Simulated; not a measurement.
# LiPb3, LDA with spin-orbit coupling: a self-consistent calculation at fixed positions

Program: an electronic-structure code (development build), plane waves with its own PAW datasets. The cell is a known structure type with other elements put in, then strained and with its atoms displaced. It was generated, and needn't be a real material.

## Input

Lengths are in Å, energies in eV and positions fractional. Keys for the starting density, mixing and convergence are left out.

```yaml
crystal:
  lattice:
    - [4.666061, 0.003259, -0.034975]
    - [0.003259, 4.441866, -0.130958]
    - [-0.034975, -0.130958, 4.628696]
  atoms:
    - { symbol: Li, position: [0.081747, 0.013362, 0.921951] }
    - { symbol: Pb, position: [0.008507, 0.494121, 0.491083] }
    - { symbol: Pb, position: [0.507801, 0.002383, 0.570171] }
    - { symbol: Pb, position: [0.535823, 0.4905, 0.038952] }
kpoints:
  mp_grid: { grid: [4, 4, 4], shift: [0.5, 0.0, 0.0] }
magnetization:
  noncollinear: true
  spin_orbit: true
scf:
  occupations: { method: fermi_dirac }
hamiltonian:
  pseudopotentials: { kind: paw_fr }
  xc: lda
basis:
  ecutwfc: 420
```

## Result

- Free energy: -35119.5954 eV per cell, -8779.8989 eV per atom (its zero depends on the PAW datasets)
- Energy extrapolated to zero smearing: -35119.5651 eV per cell
- Valence electrons: 45
- k-points at the start of the run: 32
- Spin: spinor wavefunctions, with every site's spin moment under 0.01 μB

Electrons near each atom are the smooth valence density's integral over a sphere (radii in Å: Li 1.40, Pb 1.40). The spheres may overlap, only waves up to 11 Å⁻¹ are summed, and the values aren't ionic charges.

| Atom | Electrons |
|---|---|
| Li 1 | 2.66 |
| Pb 2 | 12.14 |
| Pb 3 | 12.19 |
| Pb 4 | 12.16 |

Long-wave Fourier components of the smooth valence density, as its integral over the cell times exp(-iG·r), in electrons:

| h k l | d, Å | Re | Im |
|---|---|---|---|
| 1 0 0 | 4.666 | -8.30 | 1.17 |
| 0 0 1 | 4.622 | -7.79 | 2.44 |
| 0 1 0 | 4.436 | -8.00 | -1.33 |
| 1 0 -1 | 3.309 | -7.87 | 2.24 |
| 0 1 -1 | 3.297 | -5.55 | -7.09 |
| 1 0 1 | 3.259 | -6.32 | -0.19 |
| 1 1 0 | 3.216 | -6.61 | -1.75 |
| 1 -1 0 | 3.214 | -6.64 | -2.04 |
| 0 1 1 | 3.112 | -5.26 | 6.33 |
| 1 1 -1 | 2.707 | 20.2 | 0.95 |
| 1 -1 1 | 2.679 | 19.8 | -6.44 |
| 1 -1 -1 | 2.601 | 19.4 | -0.01 |
| 1 1 1 | 2.578 | 19.1 | -5.45 |
| 2 0 0 | 2.333 | 16.5 | -4.83 |

This state isn't known to be the ground state.
